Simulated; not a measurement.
# Y4Cl12, a composed functional: a self-consistent calculation at fixed positions

Program: an electronic-structure code (development build), plane waves with its own PAW datasets. The cell is a known structure type with other elements put in, at an estimated volume. It was generated, and needn't be a real material.

## Input

Lengths are in Å, energies in eV and positions fractional. Keys for the starting density, mixing and convergence are left out.

```yaml
crystal:
  lattice:
    - [7.684277, 0.0, 0.0]
    - [0.0, 8.289953, 0.0]
    - [0.0, 0.0, 5.315754]
  atoms:
    - { symbol: "Y", position: [0.3673, 0.25, 0.0591] }
    - { symbol: "Y", position: [0.1327, 0.75, 0.5591] }
    - { symbol: "Y", position: [0.8673, 0.25, 0.4409] }
    - { symbol: "Y", position: [0.6327, 0.75, 0.9409] }
    - { symbol: Cl, position: [0.5227, 0.25, 0.591] }
    - { symbol: Cl, position: [0.9773, 0.75, 0.091] }
    - { symbol: Cl, position: [0.0227, 0.25, 0.909] }
    - { symbol: Cl, position: [0.4773, 0.75, 0.409] }
    - { symbol: Cl, position: [0.1652, 0.0643, 0.3755] }
    - { symbol: Cl, position: [0.3348, 0.9357, 0.8755] }
    - { symbol: Cl, position: [0.6652, 0.4357, 0.1245] }
    - { symbol: Cl, position: [0.8348, 0.5643, 0.6245] }
    - { symbol: Cl, position: [0.8348, 0.9357, 0.6245] }
    - { symbol: Cl, position: [0.6652, 0.0643, 0.1245] }
    - { symbol: Cl, position: [0.3348, 0.5643, 0.8755] }
    - { symbol: Cl, position: [0.1652, 0.4357, 0.3755] }
kpoints:
  mp_grid: { grid: [3, 2, 4], shift: [0.5, 0.0, 0.5] }
magnetization:
  spin_polarized: false
scf:
  occupations: { method: fermi_dirac }
  lower_state_search: "off"
hamiltonian:
  pseudopotentials: { kind: paw }
  xc: { exchange: r2scan, correlation: pbesol }
basis:
  ecutwfc: 500
```

## Result

- Free energy: -28546.1115 eV per cell, -1784.1320 eV per atom (its zero depends on the PAW datasets)
- Energy extrapolated to zero smearing: -28546.1115 eV per cell
- Valence electrons: 128
- k-points at the start of the run: 8
- Spin: not polarised

Electrons near each atom are the smooth valence density's integral over a sphere (radii in Å: Y 1.40, Cl 1.28). The spheres may overlap, only waves up to 11 Å⁻¹ are summed, and the values aren't ionic charges.

| Atom | Electrons |
|---|---|
| Y 1 | 8.65 |
| Y 2 | 8.65 |
| Y 3 | 8.65 |
| Y 4 | 8.65 |
| Cl 5 | 6.32 |
| Cl 6 | 6.32 |
| Cl 7 | 6.32 |
| Cl 8 | 6.32 |
| Cl 9 | 6.35 |
| Cl 10 | 6.35 |
| Cl 11 | 6.35 |
| Cl 12 | 6.35 |
| Cl 13 | 6.35 |
| Cl 14 | 6.35 |
| Cl 15 | 6.35 |
| Cl 16 | 6.35 |

Long-wave Fourier components of the smooth valence density, as its integral over the cell times exp(-iG·r), in electrons:

| h k l | d, Å | Re | Im |
|---|---|---|---|
| 0 1 1 | 4.475 | -10.7 | 0.00 |
| 0 1 -1 | 4.475 | 10.7 | 0.00 |
| 1 0 1 | 4.372 | -15.5 | 0.00 |
| 1 0 -1 | 4.372 | -15.5 | 0.00 |
| 0 2 0 | 4.145 | -19.8 | 0.00 |
| 1 1 1 | 3.867 | -11.2 | 0.00 |
| 1 1 -1 | 3.867 | -11.2 | 0.00 |
| 1 -1 1 | 3.867 | 11.2 | 0.00 |
| 1 -1 -1 | 3.867 | 11.2 | 0.00 |
| 2 0 0 | 3.842 | -2.46 | 0.00 |
| 2 1 0 | 3.486 | 7.12 | 0.00 |
| 2 -1 0 | 3.486 | -7.12 | 0.00 |
| 2 0 1 | 3.114 | -8.43 | 0.00 |
| 2 0 -1 | 3.114 | 8.43 | 0.00 |

This state isn't known to be the ground state.
